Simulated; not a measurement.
# Cs2Co2Cl6, PBE: a self-consistent calculation at fixed positions

Program: an electronic-structure code (development build), plane waves with its own PAW datasets. The cell matches entry 1539115 of the Crystallography Open Database, at 0.979 times its volume per atom.

## Input

Lengths are in Å, energies in eV and positions fractional. Keys for the starting density, mixing and convergence are left out.

```yaml
crystal:
  lattice:
    - [7.150832, 0.0, 0.0]
    - [-3.575416, 6.192804, 0.0]
    - [0.0, 0.0, 5.988731]
  atoms:
    - { symbol: Cs, position: [0.3333, 0.6667, 0.75] }
    - { symbol: Cs, position: [0.6666, 0.3333, 0.25] }
    - { symbol: Co, position: [0.0, 0.0, 0.0] }
    - { symbol: Co, position: [0.0, 0.0, 0.5] }
    - { symbol: Cl, position: [0.1545, 0.8455, 0.25] }
    - { symbol: Cl, position: [0.309, 0.1545, 0.75] }
    - { symbol: Cl, position: [0.1545, 0.309, 0.25] }
    - { symbol: Cl, position: [0.8455, 0.1545, 0.75] }
    - { symbol: Cl, position: [0.691, 0.8455, 0.25] }
    - { symbol: Cl, position: [0.8455, 0.691, 0.75] }
kpoints:
  mp_grid: { grid: [3, 3, 3], shift: [0.0, 0.0, 0.0] }
magnetization:
  spin_polarized: false
scf:
  occupations: { method: fermi_dirac, width: 0.0202 }
  lower_state_search: "off"
hamiltonian:
  pseudopotentials: { kind: paw }
  xc: pbe
basis:
  ecutwfc: 420
```

## Result

- Free energy: -28081.2047 eV per cell, -2808.1205 eV per atom (its zero depends on the PAW datasets)
- Energy extrapolated to zero smearing: -28081.1880 eV per cell
- Valence electrons: 94
- k-points at the start of the run: 8
- Spin: not polarised

Electrons near each atom are the smooth valence density's integral over a sphere (radii in Å: Cs 1.40, Co 1.39, Cl 1.28). The spheres may overlap, only waves up to 11 Å⁻¹ are summed, and the values aren't ionic charges.

| Atom | Electrons |
|---|---|
| Cs 1 | 6.70 |
| Cs 2 | 6.70 |
| Co 3 | 16.41 |
| Co 4 | 16.41 |
| Cl 5 | 6.22 |
| Cl 6 | 6.22 |
| Cl 7 | 6.22 |
| Cl 8 | 6.22 |
| Cl 9 | 6.22 |
| Cl 10 | 6.22 |

Long-wave Fourier components of the smooth valence density, as its integral over the cell times exp(-iG·r), in electrons:

| h k l | d, Å | Re | Im |
|---|---|---|---|
| 0 1 0 | 6.193 | 33.7 | 0.00 |
| 1 0 0 | 6.193 | 33.7 | 0.00 |
| 1 -1 0 | 6.193 | 33.7 | 0.00 |
| 0 1 1 | 4.305 | -1.54 | 0.00 |
| 0 1 -1 | 4.305 | 1.54 | 0.00 |
| 1 0 1 | 4.305 | 1.54 | 0.00 |
| 1 0 -1 | 4.305 | -1.54 | 0.00 |
| 1 -1 1 | 4.305 | -1.54 | 0.00 |
| 1 -1 -1 | 4.305 | 1.54 | 0.00 |
| 1 1 0 | 3.575 | 26.7 | 0.00 |
| 1 -2 0 | 3.575 | 26.7 | 0.00 |
| 2 -1 0 | 3.575 | 26.7 | 0.01 |
| 0 2 0 | 3.096 | 11.5 | 0.00 |
| 2 0 0 | 3.096 | 11.5 | 0.00 |

This state isn't known to be the ground state.
